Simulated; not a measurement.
# Cl6HfCs2, PBE: a self-consistent calculation at fixed positions

Program: an electronic-structure code (development build), plane waves with its own PAW datasets. The cell is a known structure type with other elements put in, then strained and with its atoms displaced. It was generated, and needn't be a real material.

## Input

Lengths are in Å, energies in eV and positions fractional. Keys for the starting density, mixing and convergence are left out.

```yaml
crystal:
  lattice:
    - [-0.000912, 5.175136, 5.172757]
    - [5.174838, 0.000631, 5.171214]
    - [5.174438, 5.173193, 0.001031]
  atoms:
    - { symbol: Cl, position: [0.730076, 0.232121, 0.289301] }
    - { symbol: Cl, position: [0.228544, 0.748168, 0.261955] }
    - { symbol: Cl, position: [0.250116, 0.739905, 0.764115] }
    - { symbol: Cl, position: [0.722347, 0.294053, 0.757339] }
    - { symbol: Cl, position: [0.205973, 0.262493, 0.739922] }
    - { symbol: Cl, position: [0.770657, 0.743846, 0.272449] }
    - { symbol: Hf, position: [0.984001, 0.977392, 0.042783] }
    - { symbol: Cs, position: [0.204199, 0.300202, 0.262399] }
    - { symbol: Cs, position: [0.745261, 0.755915, 0.766897] }
kpoints:
  mp_grid: { grid: [3, 3, 3], shift: [0.0, 0.0, 0.0] }
magnetization:
  spin_polarized: false
scf:
  occupations: { method: fermi_dirac }
  lower_state_search: "off"
hamiltonian:
  pseudopotentials: { kind: paw }
  xc: pbe
basis:
  ecutwfc: 420
```

## Result

- Free energy: -33556.8415 eV per cell, -3728.5379 eV per atom (its zero depends on the PAW datasets)
- Energy extrapolated to zero smearing: -33556.8415 eV per cell
- Valence electrons: 86
- k-points at the start of the run: 14
- Spin: not polarised

Electrons near each atom are the smooth valence density's integral over a sphere (radii in Å: Cl 1.28, Hf 1.40, Cs 1.40). The spheres may overlap, only waves up to 11 Å⁻¹ are summed, and the values aren't ionic charges.

| Atom | Electrons |
|---|---|
| Cl 1 | 6.20 |
| Cl 2 | 6.26 |
| Cl 3 | 6.19 |
| Cl 4 | 6.18 |
| Cl 5 | 6.21 |
| Cl 6 | 6.30 |
| Hf 7 | 23.77 |
| Cs 8 | 6.70 |
| Cs 9 | 6.69 |

Long-wave Fourier components of the smooth valence density, as the integral over the cell of the density times exp(-iG·r), in electrons:

| h k l | d, Å | Re | Im |
|---|---|---|---|
| 1 0 0 | 5.976 | 25.7 | 2.62 |
| 1 1 1 | 5.974 | 27.1 | -0.57 |
| 0 1 0 | 5.973 | 18.6 | 3.59 |
| 0 0 1 | 5.973 | 19.8 | -5.61 |
| 0 1 1 | 5.175 | 21.3 | -1.55 |
| 1 0 1 | 5.174 | 20.6 | -6.37 |
| 1 1 0 | 5.171 | 20.6 | 6.83 |
| 1 -1 0 | 3.659 | 18.0 | 0.34 |
| 2 1 1 | 3.659 | 19.6 | 0.50 |
| 1 1 2 | 3.658 | 17.4 | -4.99 |
| 1 0 -1 | 3.658 | 17.2 | 7.95 |
| 1 2 1 | 3.658 | 17.9 | -2.15 |
| 0 1 -1 | 3.657 | 16.7 | 9.79 |
| 1 -1 -1 | 3.121 | 16.7 | 3.23 |

This state isn't known to be the ground state.
